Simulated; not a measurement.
# ScGe6Mn6, PBE: a self-consistent calculation at fixed positions

Program: an electronic-structure code (development build), plane waves with its own PAW datasets. The cell is a known structure type with other elements put in, then strained and with its atoms displaced. It was generated, and needn't be a real material.

## Input

Lengths are in Å, energies in eV and positions fractional. Keys for the starting density, mixing and convergence are left out.

```yaml
crystal:
  lattice:
    - [2.493943, 4.57837, -0.029019]
    - [-2.595418, 4.636957, -0.066664]
    - [0.058925, -0.08647, 7.863321]
  atoms:
    - { symbol: Sc, position: [0.016938, 0.026437, 0.011755] }
    - { symbol: Ge, position: [0.394668, 0.288588, 0.494205] }
    - { symbol: Ge, position: [0.662759, 0.62046, 0.475272] }
    - { symbol: Ge, position: [0.409355, 0.290854, 0.987348] }
    - { symbol: Ge, position: [0.738183, 0.642212, 0.95208] }
    - { symbol: Ge, position: [0.948361, 0.023738, 0.35265] }
    - { symbol: Ge, position: [0.040601, 0.988982, 0.665165] }
    - { symbol: Mn, position: [0.563009, 0.498428, 0.262225] }
    - { symbol: Mn, position: [0.452371, 0.047229, 0.243353] }
    - { symbol: Mn, position: [0.974772, 0.548454, 0.259529] }
    - { symbol: Mn, position: [0.964739, 0.507276, 0.739026] }
    - { symbol: Mn, position: [0.528702, 0.998955, 0.753402] }
    - { symbol: Mn, position: [0.511436, 0.518806, 0.754801] }
kpoints:
  mp_grid: { grid: [4, 4, 3], shift: [0.0, 0.5, 0.5] }
magnetization:
  spin_polarized: false
scf:
  occupations: { method: fermi_dirac }
  lower_state_search: "off"
hamiltonian:
  pseudopotentials: { kind: paw }
  xc: pbe
basis:
  ecutwfc: 420
```

## Result

- Free energy: -51295.4927 eV per cell, -3945.8071 eV per atom (its zero depends on the PAW datasets)
- Energy extrapolated to zero smearing: -51295.1779 eV per cell
- Valence electrons: 185
- k-points at the start of the run: 24
- Spin: not polarised

Electrons near each atom are the smooth valence density's integral over a sphere (radii in Å: Sc 1.40, Ge 1.40, Mn 1.40). The spheres may overlap, only waves up to 11 Å⁻¹ are summed, and the values aren't ionic charges.

| Atom | Electrons |
|---|---|
| Sc 1 | 9.60 |
| Ge 2 | 13.30 |
| Ge 3 | 13.91 |
| Ge 4 | 13.38 |
| Ge 5 | 14.00 |
| Ge 6 | 13.23 |
| Ge 7 | 13.14 |
| Mn 8 | 15.37 |
| Mn 9 | 14.87 |
| Mn 10 | 14.91 |
| Mn 11 | 15.35 |
| Mn 12 | 15.07 |
| Mn 13 | 15.08 |

Long-wave Fourier components of the smooth valence density, as its integral over the cell times exp(-iG·r), in electrons:

| h k l | d, Å | Re | Im |
|---|---|---|---|
| 0 0 1 | 7.861 | -6.66 | 2.53 |
| 1 1 0 | 4.606 | -14.3 | -5.45 |
| 0 1 0 | 4.496 | -15.3 | -5.65 |
| 1 0 0 | 4.412 | -19.2 | 17.0 |
| 1 1 -1 | 4.011 | -11.6 | 3.20 |
| 0 1 -1 | 3.943 | 4.52 | 0.41 |
| 1 1 1 | 3.938 | -6.04 | 0.88 |
| 0 0 2 | 3.931 | -30.9 | 14.0 |
| 0 1 1 | 3.865 | -5.69 | -0.96 |
| 1 0 1 | 3.852 | -0.68 | -1.11 |
| 1 0 -1 | 3.844 | -2.44 | 0.73 |
| 1 1 -2 | 3.022 | 4.19 | 9.43 |
| 0 1 -2 | 2.994 | 5.97 | 0.05 |
| 1 1 2 | 2.959 | 6.79 | 3.86 |

This state isn't known to be the ground state.
